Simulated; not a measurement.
# Pb3Th, revPBE with spin-orbit coupling: a self-consistent calculation at fixed positions

Program: an electronic-structure code (development build), plane waves with its own PAW datasets. The cell is strained, with displaced atoms. It was generated, and needn't be a real material.

## Input

Lengths are in Å, energies in eV and positions fractional. Keys for the starting density, mixing and convergence are left out.

```yaml
crystal:
  lattice:
    - [4.894425, -0.005853, -0.000301]
    - [-0.005853, 4.890099, -0.00095]
    - [-0.000301, -0.00095, 4.885645]
  atoms:
    - { symbol: Pb, position: [0.976587, 0.499837, 0.517386] }
    - { symbol: Pb, position: [0.502408, 0.989201, 0.523594] }
    - { symbol: Pb, position: [0.538284, 0.530667, 0.994493] }
    - { symbol: Th, position: [0.992926, 0.016292, 0.00232] }
kpoints:
  mp_grid: { grid: [4, 4, 4], shift: [0.0, 0.5, 0.5] }
magnetization:
  noncollinear: true
  spin_orbit: true
scf:
  occupations: { method: fermi_dirac, width: 0.058 }
hamiltonian:
  pseudopotentials: { kind: paw_fr }
  xc: revpbe
basis:
  ecutwfc: 420
```

## Result

- Free energy: -49188.2326 eV per cell, -12297.0581 eV per atom (its zero depends on the PAW datasets)
- Energy extrapolated to zero smearing: -49188.2121 eV per cell
- Valence electrons: 54
- k-points at the start of the run: 32
- Spin: spinor wavefunctions, with every site's spin moment under 0.01 μB

Electrons near each atom are the smooth valence density's integral over a sphere (radii in Å: Pb 1.40, Th 1.40). The spheres may overlap, only waves up to 11 Å⁻¹ are summed, and the values aren't ionic charges.

| Atom | Electrons |
|---|---|
| Pb 1 | 12.13 |
| Pb 2 | 12.13 |
| Pb 3 | 12.15 |
| Th 4 | 8.49 |

Long-wave Fourier components of the smooth valence density, as its integral over the cell times exp(-iG·r), in electrons:

| h k l | d, Å | Re | Im |
|---|---|---|---|
| 1 0 0 | 4.894 | -3.12 | 4.66 |
| 0 1 0 | 4.890 | -3.17 | 2.01 |
| 0 0 1 | 4.886 | -3.12 | 3.04 |
| 1 -1 0 | 3.463 | -3.71 | -0.21 |
| 1 0 -1 | 3.458 | -3.26 | 1.59 |
| 1 0 1 | 3.458 | -3.71 | 0.24 |
| 0 1 -1 | 3.457 | -3.44 | 0.60 |
| 0 1 1 | 3.456 | -3.72 | 0.58 |
| 1 1 0 | 3.455 | -4.47 | -5.55 |
| 1 -1 1 | 2.826 | 24.1 | -0.98 |
| 1 -1 -1 | 2.825 | 24.0 | 2.19 |
| 1 1 -1 | 2.821 | 23.2 | -0.11 |
| 1 1 1 | 2.821 | 23.7 | -3.33 |
| 2 0 0 | 2.447 | 18.9 | -0.94 |

This state isn't known to be the ground state.
